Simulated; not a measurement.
# Br3Cd2Cl, PBE: a self-consistent calculation at fixed positions

Program: an electronic-structure code (development build), plane waves with its own PAW datasets. The cell is a crystal's, with a point defect. It was generated, and needn't be a real material.

## Input

Lengths are in Å, energies in eV and positions fractional. Keys for the starting density, mixing and convergence are left out.

```yaml
crystal:
  lattice:
    - [2.005313, 3.486524, -0.002288]
    - [-2.083828, 3.531855, -0.000687]
    - [-0.005044, -0.005414, 12.608819]
  atoms:
    - { symbol: Br, position: [0.305547, 0.379414, 0.994075] }
    - { symbol: Br, position: [0.731547, 0.591776, 0.504058] }
    - { symbol: Cd, position: [0.317998, 0.235492, 0.380394] }
    - { symbol: Cd, position: [0.6761, 0.701007, 0.87766] }
    - { symbol: Br, position: [0.073747, 0.982722, 0.244288] }
    - { symbol: Cl, position: [0.960502, 0.986424, 0.744139] }
kpoints:
  mp_grid: { grid: [5, 5, 2], shift: [0.0, 0.5, 0.5] }
magnetization:
  spin_polarized: false
scf:
  occupations: { method: fermi_dirac, width: 0.0285 }
  lower_state_search: "off"
hamiltonian:
  pseudopotentials: { kind: paw }
  xc: pbe
basis:
  ecutwfc: 420
```

## Result

- Free energy: -25942.9634 eV per cell, -4323.8272 eV per atom (its zero depends on the PAW datasets)
- Energy extrapolated to zero smearing: -25942.9634 eV per cell
- Valence electrons: 68
- k-points at the start of the run: 25
- Spin: not polarised

Electrons near each atom are the smooth valence density's integral over a sphere (radii in Å: Br 1.40, Cd 1.40, Cl 1.28). The spheres may overlap, only waves up to 11 Å⁻¹ are summed, and the values aren't ionic charges.

| Atom | Electrons |
|---|---|
| Br 1 | 6.07 |
| Br 2 | 6.06 |
| Cd 3 | 18.64 |
| Cd 4 | 18.51 |
| Br 5 | 6.10 |
| Cl 6 | 6.14 |

Long-wave Fourier components of the smooth valence density, as its integral over the cell times exp(-iG·r), in electrons:

| h k l | d, Å | Re | Im |
|---|---|---|---|
| 0 0 1 | 12.609 | -0.27 | 0.74 |
| 0 0 2 | 6.304 | 1.43 | 35.0 |
| 0 0 3 | 4.203 | -0.57 | -0.17 |
| 0 1 0 | 3.567 | -0.96 | -0.40 |
| 1 1 0 | 3.509 | -20.0 | -5.21 |
| 1 0 0 | 3.499 | -6.91 | -0.64 |
| 0 1 1 | 3.433 | -23.2 | 12.6 |
| 0 1 -1 | 3.432 | 15.6 | 19.7 |
| 1 1 -1 | 3.381 | -4.85 | -7.11 |
| 1 1 1 | 3.379 | 10.2 | -1.87 |
| 1 0 -1 | 3.372 | 19.3 | 11.6 |
| 1 0 1 | 3.370 | -21.5 | 12.4 |
| 0 0 4 | 3.152 | -14.6 | 4.01 |
| 0 1 2 | 3.105 | -10.6 | -4.92 |

This state isn't known to be the ground state.
